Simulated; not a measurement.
# KAsF6, r2SCAN: a self-consistent calculation at fixed positions

Program: an electronic-structure code (development build), plane waves with its own PAW datasets. The cell is strained, with displaced atoms. It was generated, and needn't be a real material.

## Input

Lengths are in Å, energies in eV and positions fractional. Keys for the starting density, mixing and convergence are left out.

```yaml
crystal:
  lattice:
    - [3.73137, 2.140148, 2.460432]
    - [-3.718155, 2.144638, 2.436478]
    - [0.010497, -4.277408, 2.441992]
  atoms:
    - { symbol: K, position: [0.480995, 0.514937, 0.521011] }
    - { symbol: As, position: [0.99314, 0.985994, 0.013083] }
    - { symbol: F, position: [0.275848, 0.217285, 0.911957] }
    - { symbol: F, position: [0.952362, 0.25272, 0.21808] }
    - { symbol: F, position: [0.197989, 0.887506, 0.273484] }
    - { symbol: F, position: [0.739563, 0.736171, 0.082731] }
    - { symbol: F, position: [0.096142, 0.73587, 0.788314] }
    - { symbol: F, position: [0.755037, 0.049748, 0.715761] }
kpoints:
  mp_grid: { grid: [4, 4, 4], shift: [0.0, 0.0, 0.0] }
magnetization:
  spin_polarized: false
scf:
  occupations: { method: cold, width: 0.1419 }
  lower_state_search: "off"
hamiltonian:
  pseudopotentials: { kind: paw }
  xc: r2scan
basis:
  ecutwfc: 500
```

## Result

- Free energy: -11268.5674 eV per cell, -1408.5709 eV per atom (its zero depends on the PAW datasets)
- Energy extrapolated to zero smearing: -11268.5674 eV per cell
- Valence electrons: 66
- k-points at the start of the run: 36
- Spin: not polarised

Electrons near each atom are the smooth valence density's integral over a sphere (radii in Å: K 1.40, As 1.40, F 0.96). The spheres may overlap, only waves up to 11 Å⁻¹ are summed, and the values aren't ionic charges.

| Atom | Electrons |
|---|---|
| K 1 | 7.80 |
| As 2 | 17.63 |
| F 3 | 6.75 |
| F 4 | 6.90 |
| F 5 | 6.84 |
| F 6 | 6.79 |
| F 7 | 6.81 |
| F 8 | 6.73 |

Long-wave Fourier components of the smooth valence density, as the integral over the cell of the density times exp(-iG·r), in electrons:

| h k l | d, Å | Re | Im |
|---|---|---|---|
| 1 0 0 | 4.856 | 17.5 | -1.70 |
| 0 1 0 | 4.832 | 16.3 | 4.01 |
| 0 0 1 | 4.827 | 16.8 | 0.07 |
| 1 -1 0 | 3.725 | 18.7 | -0.28 |
| 0 1 -1 | 3.713 | 15.0 | 0.71 |
| 1 0 -1 | 3.709 | 17.6 | 4.86 |
| 1 0 1 | 3.195 | 15.7 | -3.87 |
| 1 1 0 | 3.188 | 15.1 | 2.28 |
| 0 1 1 | 3.179 | 13.8 | 0.55 |
| 1 -1 1 | 2.956 | 12.9 | -4.96 |
| 1 1 -1 | 2.943 | 12.7 | 1.66 |
| 1 -1 -1 | 2.942 | 13.3 | -2.18 |
| 1 1 1 | 2.446 | -19.6 | -2.19 |
| 2 0 0 | 2.428 | 0.10 | -1.81 |

This state isn't known to be the ground state.
